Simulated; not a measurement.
# FeTm6Bi2, PBE: a self-consistent calculation at fixed positions

Program: an electronic-structure code (development build), plane waves with its own PAW datasets. The cell is a known structure type with other elements put in, at an estimated volume. It was generated, and needn't be a real material.

## Input

Lengths are in Å, energies in eV and positions fractional. Keys for the starting density, mixing and convergence are left out.

```yaml
crystal:
  lattice:
    - [8.0854286, 0.0, 0.0]
    - [-4.0427138, 7.00218972, 0.0]
    - [0.0, 0.0, 4.09538331]
  atoms:
    - { symbol: Fe, position: [0.0, 0.0, 0.5] }
    - { symbol: Tm, position: [0.235, 0.0, 0.0] }
    - { symbol: Tm, position: [0.765, 0.765, 0.0] }
    - { symbol: Tm, position: [0.0, 0.235, 0.0] }
    - { symbol: Tm, position: [0.601, 0.0, 0.5] }
    - { symbol: Tm, position: [0.399, 0.399, 0.5] }
    - { symbol: Tm, position: [0.0, 0.601, 0.5] }
    - { symbol: Bi, position: [0.3333, 0.6667, 0.0] }
    - { symbol: Bi, position: [0.6667, 0.3333, 0.0] }
kpoints:
  mp_grid: { grid: [3, 3, 5], shift: [0.0, 0.0, 0.0] }
magnetization:
  spin_polarized: true
scf:
  occupations: { method: fermi_dirac }
hamiltonian:
  pseudopotentials: { kind: paw }
  xc: pbe
basis:
  ecutwfc: 420
```

## Result

- Free energy: -106746.6345 eV per cell, -11860.7372 eV per atom (its zero depends on the PAW datasets)
- Energy extrapolated to zero smearing: -106745.9763 eV per cell
- Valence electrons: 184
- k-points at the start of the run: 12
- Spin: collinear
- Total spin moment of the cell: about 8.5 μB

Electrons near each atom are the smooth valence density's integral over a sphere (radii in Å: Fe 1.40, Tm 1.40, Bi 1.40). The spheres may overlap, only waves up to 11 Å⁻¹ are summed, and the values aren't ionic charges. The spin moments are the program's own, from other spheres that don't overlap.

| Atom | Electrons | Spin moment, μB |
|---|---|---|
| Fe 1 | 15.58 | 1.59 |
| Tm 2 | 20.94 | 1.32 |
| Tm 3 | 20.95 | 1.31 |
| Tm 4 | 20.94 | 1.32 |
| Tm 5 | 20.86 | 1.26 |
| Tm 6 | 20.86 | 1.26 |
| Tm 7 | 20.86 | 1.26 |
| Bi 8 | 13.16 | 0.01 |
| Bi 9 | 13.16 | 0.01 |

Long-wave Fourier components of the smooth valence density, as its integral over the cell times exp(-iG·r), in electrons:

| h k l | d, Å | Re | Im |
|---|---|---|---|
| 0 1 0 | 7.002 | 14.1 | 0.00 |
| 1 0 0 | 7.002 | 14.1 | 0.00 |
| 1 -1 0 | 7.002 | 14.1 | 0.00 |
| 0 0 1 | 4.095 | 7.54 | 0.00 |
| 1 1 0 | 4.043 | -4.32 | 6.15 |
| 1 -2 0 | 4.043 | -4.32 | 6.15 |
| 2 -1 0 | 4.043 | -4.32 | -6.15 |
| 0 1 1 | 3.535 | 9.00 | 0.00 |
| 0 1 -1 | 3.535 | 9.00 | 0.00 |
| 1 0 1 | 3.535 | 9.00 | 0.00 |
| 1 0 -1 | 3.535 | 9.00 | 0.00 |
| 1 -1 1 | 3.535 | 8.99 | 0.00 |
| 1 -1 -1 | 3.535 | 8.99 | 0.00 |
| 0 2 0 | 3.501 | 13.9 | 0.00 |

This state isn't known to be the ground state. An open f shell has many self-consistent states, and a run often ends in a higher one.
